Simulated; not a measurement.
# S2Pr2F2, LDA: a self-consistent calculation at fixed positions

Program: an electronic-structure code (development build), plane waves with its own PAW datasets. The cell is a known structure type with other elements put in, at an estimated volume. It was generated, and needn't be a real material.

## Input

Lengths are in Å, energies in eV and positions fractional. Keys for the starting density, mixing and convergence are left out.

```yaml
crystal:
  lattice:
    - [4.01383, 0.0, 0.0]
    - [0.0, 4.01383, 0.0]
    - [0.0, 0.0, 6.983801]
  atoms:
    - { symbol: S, position: [0.25, 0.25, 0.6493] }
    - { symbol: S, position: [0.75, 0.75, 0.3507] }
    - { symbol: Pr, position: [0.25, 0.25, 0.22921] }
    - { symbol: Pr, position: [0.75, 0.75, 0.77079] }
    - { symbol: F, position: [0.75, 0.25, 0.0] }
    - { symbol: F, position: [0.25, 0.75, 0.0] }
kpoints:
  mp_grid: { grid: [5, 5, 3], shift: [0.0, 0.0, 0.0] }
magnetization:
  spin_polarized: false
scf:
  occupations: { method: cold, width: 0.0829 }
  lower_state_search: "off"
hamiltonian:
  pseudopotentials: { kind: paw }
  xc: lda
basis:
  ecutwfc: 420
```

## Result

- Free energy: -16841.2260 eV per cell, -2806.8710 eV per atom (its zero depends on the PAW datasets)
- Energy extrapolated to zero smearing: -16841.1898 eV per cell
- Valence electrons: 52
- k-points at the start of the run: 12
- Spin: not polarised

Electrons near each atom are the smooth valence density's integral over a sphere (radii in Å: S 1.32, Pr 1.40, F 0.96). The spheres may overlap, only waves up to 11 Å⁻¹ are summed, and the values aren't ionic charges.

| Atom | Electrons |
|---|---|
| S 1 | 5.32 |
| S 2 | 5.32 |
| Pr 3 | 10.30 |
| Pr 4 | 10.30 |
| F 5 | 6.67 |
| F 6 | 6.67 |

Long-wave Fourier components of the smooth valence density, as its integral over the cell times exp(-iG·r), in electrons:

| h k l | d, Å | Re | Im |
|---|---|---|---|
| 0 0 1 | 6.984 | 9.95 | 0.00 |
| 0 0 2 | 3.492 | -3.43 | 0.00 |
| 0 1 1 | 3.480 | -7.94 | 0.00 |
| 0 1 -1 | 3.480 | 7.94 | 0.00 |
| 1 0 1 | 3.480 | -7.94 | 0.00 |
| 1 0 -1 | 3.480 | 7.94 | 0.00 |
| 1 1 0 | 2.838 | -4.50 | 0.00 |
| 1 -1 0 | 2.838 | 4.50 | 0.00 |
| 0 1 2 | 2.635 | -6.20 | 0.00 |
| 0 1 -2 | 2.635 | 6.20 | 0.00 |
| 1 0 2 | 2.635 | -6.20 | 0.00 |
| 1 0 -2 | 2.635 | 6.20 | 0.00 |
| 1 1 1 | 2.629 | 11.3 | 0.00 |
| 1 1 -1 | 2.629 | 11.3 | 0.00 |

This state isn't known to be the ground state.
